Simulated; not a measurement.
# Cs2SeCl6, PBE with spin-orbit coupling: a self-consistent calculation at fixed positions

Program: an electronic-structure code (development build), plane waves with its own PAW datasets. The cell is a known structure type with other elements put in, at an estimated volume. It was generated, and needn't be a real material.

## Input

Lengths are in Å, energies in eV and positions fractional. Keys for the starting density, mixing and convergence are left out.

```yaml
crystal:
  lattice:
    - [0.0, 5.127143, 5.127143]
    - [5.127143, 0.0, 5.127143]
    - [5.127143, 5.127143, 0.0]
  atoms:
    - { symbol: Cs, position: [0.25, 0.25, 0.25] }
    - { symbol: Cs, position: [0.75, 0.75, 0.75] }
    - { symbol: Se, position: [0.0, 0.0, 0.0] }
    - { symbol: Cl, position: [0.755, 0.245, 0.245] }
    - { symbol: Cl, position: [0.245, 0.755, 0.245] }
    - { symbol: Cl, position: [0.245, 0.755, 0.755] }
    - { symbol: Cl, position: [0.755, 0.245, 0.755] }
    - { symbol: Cl, position: [0.245, 0.245, 0.755] }
    - { symbol: Cl, position: [0.755, 0.755, 0.245] }
kpoints:
  mp_grid: { grid: [3, 3, 3], shift: [0.0, 0.0, 0.0] }
magnetization:
  noncollinear: true
  spin_orbit: true
scf:
  occupations: { method: fermi_dirac, width: 0.0323 }
hamiltonian:
  pseudopotentials: { kind: paw_fr }
  xc: pbe
basis:
  ecutwfc: 420
```

## Result

- Free energy: -23306.6211 eV per cell, -2589.6246 eV per atom (its zero depends on the PAW datasets)
- Energy extrapolated to zero smearing: -23306.6211 eV per cell
- Valence electrons: 76
- k-points at the start of the run: 4
- Spin: spinor wavefunctions, with every site's spin moment under 0.01 μB

Electrons near each atom are the smooth valence density's integral over a sphere (radii in Å: Cs 1.40, Se 1.40, Cl 1.28). The spheres may overlap, only waves up to 11 Å⁻¹ are summed, and the values aren't ionic charges.

| Atom | Electrons |
|---|---|
| Cs 1 | 6.70 |
| Cs 2 | 6.70 |
| Se 3 | 14.57 |
| Cl 4 | 6.14 |
| Cl 5 | 6.14 |
| Cl 6 | 6.14 |
| Cl 7 | 6.14 |
| Cl 8 | 6.14 |
| Cl 9 | 6.14 |

Long-wave Fourier components of the smooth valence density, as its integral over the cell times exp(-iG·r), in electrons:

| h k l | d, Å | Re | Im |
|---|---|---|---|
| 0 0 1 | 5.920 | 15.1 | 0.00 |
| 0 1 0 | 5.920 | 15.1 | 0.00 |
| 1 0 0 | 5.920 | 15.1 | 0.00 |
| 1 1 1 | 5.920 | 15.1 | 0.00 |
| 0 1 1 | 5.127 | 12.7 | 0.00 |
| 1 0 1 | 5.127 | 12.7 | 0.00 |
| 1 1 0 | 5.127 | 12.7 | 0.00 |
| 0 1 -1 | 3.625 | 11.2 | 0.00 |
| 1 0 -1 | 3.625 | 11.2 | 0.00 |
| 1 1 2 | 3.625 | 11.2 | 0.00 |
| 1 -1 0 | 3.625 | 11.2 | 0.00 |
| 1 2 1 | 3.625 | 11.2 | 0.00 |
| 2 1 1 | 3.625 | 11.2 | 0.00 |
| 0 1 2 | 3.092 | 10.6 | 0.00 |

This state isn't known to be the ground state.
